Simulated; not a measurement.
# Ge4Ga6, a composed functional: a self-consistent calculation at fixed positions

Program: an electronic-structure code (development build), plane waves with its own PAW datasets. The cell is a known structure type with other elements put in, then strained and with its atoms displaced. It was generated, and needn't be a real material.

## Input

Lengths are in Å, energies in eV and positions fractional. Keys for the starting density, mixing and convergence are left out.

```yaml
crystal:
  lattice:
    - [-0.0438, 5.302543, 0.054249]
    - [2.722264, -2.62553, 4.589877]
    - [4.56604, -0.083944, -4.692843]
  atoms:
    - { symbol: Ge, position: [0.392613, 0.141171, 0.150855] }
    - { symbol: Ge, position: [0.737875, 0.135755, 0.55818] }
    - { symbol: Ge, position: [0.860943, 0.98706, 0.992078] }
    - { symbol: Ge, position: [0.124607, 0.993315, 0.50862] }
    - { symbol: Ga, position: [0.15517, 0.461578, 0.486505] }
    - { symbol: Ga, position: [0.319728, 0.450826, 0.954416] }
    - { symbol: Ga, position: [0.628055, 0.808954, 0.307458] }
    - { symbol: Ga, position: [0.225937, 0.756357, 0.769249] }
    - { symbol: Ga, position: [0.907498, 0.545746, 0.056377] }
    - { symbol: Ga, position: [0.677406, 0.563958, 0.589992] }
kpoints:
  mp_grid: { grid: [4, 4, 3], shift: [0.0, 0.5, 0.5] }
magnetization:
  spin_polarized: false
scf:
  occupations: { method: fermi_dirac, width: 0.0177 }
  lower_state_search: "off"
hamiltonian:
  pseudopotentials: { kind: paw }
  xc:
    exchange: { pbe: { weight: 1.0, kappa: 0.75, mu: 0.1309 } }
    correlation: { pbe: { weight: 1.0, beta: 0.0795 } }
basis:
  ecutwfc: 420
```

## Result

- Free energy: -39416.6081 eV per cell, -3941.6608 eV per atom (its zero depends on the PAW datasets)
- Energy extrapolated to zero smearing: -39416.6058 eV per cell
- Valence electrons: 134
- k-points at the start of the run: 24
- Spin: not polarised

Electrons near each atom are the smooth valence density's integral over a sphere (radii in Å: Ge 1.40, Ga 1.40). The spheres may overlap, only waves up to 11 Å⁻¹ are summed, and the values aren't ionic charges.

| Atom | Electrons |
|---|---|
| Ge 1 | 12.79 |
| Ge 2 | 13.33 |
| Ge 3 | 12.77 |
| Ge 4 | 12.93 |
| Ga 5 | 12.39 |
| Ga 6 | 12.05 |
| Ga 7 | 12.49 |
| Ga 8 | 12.34 |
| Ga 9 | 11.87 |
| Ga 10 | 12.03 |

Long-wave Fourier components of the smooth valence density, as its integral over the cell times exp(-iG·r), in electrons:

| h k l | d, Å | Re | Im |
|---|---|---|---|
| 0 0 1 | 6.309 | -6.54 | 0.80 |
| 0 1 0 | 5.155 | 1.37 | 6.21 |
| 1 0 0 | 4.720 | 5.64 | -0.98 |
| 1 -1 0 | 4.709 | 5.33 | 5.71 |
| 0 1 -1 | 4.644 | 1.07 | 8.92 |
| 1 0 -1 | 4.070 | -6.86 | -13.6 |
| 1 -1 1 | 3.969 | 2.20 | -12.0 |
| 1 -1 -1 | 3.605 | 3.98 | 3.20 |
| 0 1 1 | 3.555 | -9.99 | -8.39 |
| 1 0 1 | 3.543 | 5.91 | 3.44 |
| 0 0 2 | 3.155 | 35.9 | -15.6 |
| 0 1 -2 | 3.081 | 6.12 | -17.4 |
| 1 1 -1 | 2.898 | -6.67 | -13.2 |
| 1 1 0 | 2.887 | -2.98 | 11.0 |

This state isn't known to be the ground state.
